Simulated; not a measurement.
# F3KMn, a composed functional: a self-consistent calculation at fixed positions

Program: an electronic-structure code (development build), plane waves with its own PAW datasets. The cell is strained, with displaced atoms. It was generated, and needn't be a real material.

## Input

Lengths are in Å, energies in eV and positions fractional. Keys for the starting density, mixing and convergence are left out.

```yaml
crystal:
  lattice:
    - [4.206988, -0.013121, -0.006035]
    - [-0.013121, 4.152514, 0.008527]
    - [-0.006035, 0.008527, 4.26106]
  atoms:
    - { symbol: F, position: [0.500182, 0.008264, 0.990297] }
    - { symbol: F, position: [0.98912, 0.486848, 0.004015] }
    - { symbol: F, position: [0.991663, 0.995023, 0.487588] }
    - { symbol: K, position: [0.502161, 0.489132, 0.489997] }
    - { symbol: Mn, position: [0.997049, 0.003663, 0.014866], spin: 4.5 }
kpoints:
  mp_grid: { grid: [3, 3, 3], shift: [0, 0, 0] }
magnetization:
  spin_polarized: true
scf:
  occupations: { method: fermi_dirac }
hamiltonian:
  pseudopotentials: { kind: paw }
  xc: { preset: r2scan0, exx: 0.241 }
basis:
  ecutwfc: 500
```

## Result

The hybrid ran on the mesh above. Its free energy and density were then corrected to a 4×4×4 mesh, by adding the change that an r2SCAN run showed between the two meshes.

- Free energy: -7880.0022 eV per cell, -1576.0004 eV per atom (its zero depends on the PAW datasets)
- Valence electrons: 45
- k-points at the start of the run: 14
- Spin: collinear
- Total spin moment of the cell: about 5.0 μB

Electrons near each atom are the smooth valence density's integral over a sphere (radii in Å: F 0.96, K 1.40, Mn 1.40). The spheres may overlap, only waves up to 11 Å⁻¹ are summed, and the values aren't ionic charges. The spin moments are the program's own, from other spheres that don't overlap.

| Atom | Electrons | Spin moment, μB |
|---|---|---|
| F 1 | 6.77 | 0.06 |
| F 2 | 6.79 | 0.06 |
| F 3 | 6.78 | 0.06 |
| K 4 | 7.80 | 0.00 |
| Mn 5 | 14.20 | 4.19 |

Long-wave Fourier components of the smooth valence density, as its integral over the cell times exp(-iG·r), in electrons:

| h k l | d, Å | Re | Im |
|---|---|---|---|
| 0 0 1 | 4.261 | 11.9 | -1.80 |
| 1 0 0 | 4.207 | 11.9 | 1.09 |
| 0 1 0 | 4.152 | 11.9 | -1.37 |
| 1 0 -1 | 2.998 | 9.70 | 1.78 |
| 1 0 1 | 2.990 | 9.79 | -1.35 |
| 0 1 1 | 2.980 | 9.68 | -1.42 |
| 0 1 -1 | 2.968 | 9.70 | -0.21 |
| 1 -1 0 | 2.965 | 9.70 | -0.07 |
| 1 1 0 | 2.946 | 9.71 | 0.15 |
| 1 -1 -1 | 2.439 | -9.56 | 2.08 |
| 1 -1 1 | 2.428 | -9.43 | -1.23 |
| 1 1 1 | 2.424 | -9.37 | -2.78 |
| 1 1 -1 | 2.422 | -9.39 | 0.51 |
| 0 0 2 | 2.131 | 24.1 | -0.13 |

This state isn't known to be the ground state.
